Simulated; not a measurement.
# Nb4Pt4Si4, r2SCAN +U: a self-consistent calculation at fixed positions

Program: an electronic-structure code (development build), plane waves with its own PAW datasets. The cell matches entry 1522281 of the Crystallography Open Database, at 0.988 times its volume per atom.

## Input

Lengths are in Å, energies in eV and positions fractional. Keys for the starting density, mixing and convergence are left out.

```yaml
crystal:
  lattice:
    - [6.385812, 0.0, 0.0]
    - [0.0, 3.802004, 0.0]
    - [0.0, 0.0, 7.3271]
  atoms:
    - { symbol: Nb, position: [0.0264, 0.25, 0.1687] }
    - { symbol: Nb, position: [0.4736, 0.75, 0.6687] }
    - { symbol: Nb, position: [0.5264, 0.25, 0.3313] }
    - { symbol: Nb, position: [0.9736, 0.75, 0.8313] }
    - { symbol: Pt, position: [0.1506, 0.25, 0.5637] }
    - { symbol: Pt, position: [0.3494, 0.75, 0.0637] }
    - { symbol: Pt, position: [0.6506, 0.25, 0.9363] }
    - { symbol: Pt, position: [0.8494, 0.75, 0.4363] }
    - { symbol: Si, position: [0.7706, 0.25, 0.6308] }
    - { symbol: Si, position: [0.7294, 0.75, 0.1308] }
    - { symbol: Si, position: [0.2706, 0.25, 0.8692] }
    - { symbol: Si, position: [0.2294, 0.75, 0.3692] }
kpoints:
  mp_grid: { grid: [3, 5, 3], shift: [0.5, 0.0, 0.5] }
magnetization:
  spin_polarized: false
scf:
  occupations: { method: fermi_dirac }
  lower_state_search: "off"
hamiltonian:
  pseudopotentials: { kind: paw }
  xc: r2scan
  hubbard:
    projectors: all-electron-ortho-atomic
    sites: [{ species: Nb, l: d, u_eff: 0.51 }]
basis:
  ecutwfc: 500
```

## Result

- Free energy: -70965.7442 eV per cell, -5913.8120 eV per atom (its zero depends on the PAW datasets)
- Energy extrapolated to zero smearing: -70965.6401 eV per cell
- Valence electrons: 140
- k-points at the start of the run: 12
- Spin: not polarised

Electrons near each atom are the smooth valence density's integral over a sphere (radii in Å: Nb 1.40, Pt 1.40, Si 1.40). The spheres may overlap, only waves up to 11 Å⁻¹ are summed, and the values aren't ionic charges.

| Atom | Electrons |
|---|---|
| Nb 1 | 11.35 |
| Nb 2 | 11.35 |
| Nb 3 | 11.35 |
| Nb 4 | 11.35 |
| Pt 5 | 17.46 |
| Pt 6 | 17.46 |
| Pt 7 | 17.46 |
| Pt 8 | 17.46 |
| Si 9 | 4.15 |
| Si 10 | 4.15 |
| Si 11 | 4.15 |
| Si 12 | 4.15 |

Eigenvalues of the Hubbard occupation matrices (for one spin):

- Nb 1 4d: 0.35 0.41 0.43 0.48 0.53
- Nb 2 4d: 0.35 0.41 0.43 0.48 0.53
- Nb 3 4d: 0.35 0.41 0.43 0.48 0.53
- Nb 4 4d: 0.35 0.41 0.43 0.48 0.53

Long-wave Fourier components of the smooth valence density, as its integral over the cell times exp(-iG·r), in electrons:

| h k l | d, Å | Re | Im |
|---|---|---|---|
| 1 0 1 | 4.814 | -13.2 | 0.00 |
| 1 0 -1 | 4.814 | -13.2 | 0.00 |
| 0 0 2 | 3.664 | 17.9 | 0.00 |
| 0 1 1 | 3.375 | -3.62 | 0.00 |
| 0 1 -1 | 3.375 | 3.62 | 0.00 |
| 2 0 0 | 3.193 | 7.75 | 0.00 |
| 1 0 2 | 3.178 | -25.7 | 0.00 |
| 1 0 -2 | 3.178 | 25.7 | 0.00 |
| 1 1 1 | 2.984 | 27.3 | 0.00 |
| 1 1 -1 | 2.984 | 27.3 | 0.00 |
| 1 -1 1 | 2.984 | -27.3 | 0.00 |
| 1 -1 -1 | 2.984 | -27.3 | 0.00 |
| 2 0 1 | 2.927 | 7.53 | 0.00 |
| 2 0 -1 | 2.927 | -7.53 | 0.00 |

This state isn't known to be the ground state.
